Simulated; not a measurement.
# Ru2Mo2, a composed functional: a self-consistent calculation at fixed positions

Program: an electronic-structure code (development build), plane waves with its own PAW datasets. The cell is a known structure type with other elements put in, at an estimated volume. It was generated, and needn't be a real material.

## Input

Lengths are in Å, energies in eV and positions fractional. Keys for the starting density, mixing and convergence are left out.

```yaml
crystal:
  lattice:
    - [3.9661962, 0.0, 0.0]
    - [0.0, 3.9661962, 0.0]
    - [0.0, 0.0, 3.72538689]
  atoms:
    - { symbol: Ru, position: [0.0, 0.0, 0.0] }
    - { symbol: Mo, position: [0.0, 0.5, 0.5] }
    - { symbol: Mo, position: [0.5, 0.0, 0.5] }
    - { symbol: Ru, position: [0.5, 0.5, 0.0] }
kpoints:
  mp_grid: { grid: [5, 5, 5], shift: [0.0, 0.0, 0.5] }
magnetization:
  spin_polarized: false
scf:
  occupations: { method: fermi_dirac, width: 0.1108 }
  lower_state_search: "off"
hamiltonian:
  pseudopotentials: { kind: paw }
  xc: { exchange: r2scan, correlation: pbesol }
basis:
  ecutwfc: 500
```

## Result

- Free energy: -21745.7820 eV per cell, -5436.4455 eV per atom (its zero depends on the PAW datasets)
- Energy extrapolated to zero smearing: -21745.6928 eV per cell
- Valence electrons: 60
- k-points at the start of the run: 18
- Spin: not polarised

Electrons near each atom are the smooth valence density's integral over a sphere (radii in Å: Ru 1.40, Mo 1.40). The spheres may overlap, only waves up to 11 Å⁻¹ are summed, and the values aren't ionic charges.

| Atom | Electrons |
|---|---|
| Ru 1 | 15.45 |
| Mo 2 | 12.84 |
| Mo 3 | 12.84 |
| Ru 4 | 15.45 |

Long-wave Fourier components of the smooth valence density, as its integral over the cell times exp(-iG·r), in electrons:

| h k l | d, Å | Re | Im |
|---|---|---|---|
| 0 0 1 | 3.725 | 4.17 | 0.00 |
| 1 1 0 | 2.804 | 3.86 | 0.00 |
| 1 -1 0 | 2.804 | 3.86 | 0.00 |
| 1 1 1 | 2.241 | 24.2 | 0.00 |
| 1 1 -1 | 2.241 | 24.2 | 0.00 |
| 1 -1 1 | 2.241 | 24.2 | 0.00 |
| 1 -1 -1 | 2.241 | 24.2 | 0.00 |
| 0 2 0 | 1.983 | 19.7 | 0.00 |
| 2 0 0 | 1.983 | 19.7 | 0.00 |
| 0 0 2 | 1.863 | 17.6 | 0.00 |
| 0 2 1 | 1.750 | 2.40 | 0.00 |
| 0 2 -1 | 1.750 | 2.40 | 0.00 |
| 2 0 1 | 1.750 | 2.40 | 0.00 |
| 2 0 -1 | 1.750 | 2.40 | 0.00 |

This state isn't known to be the ground state.
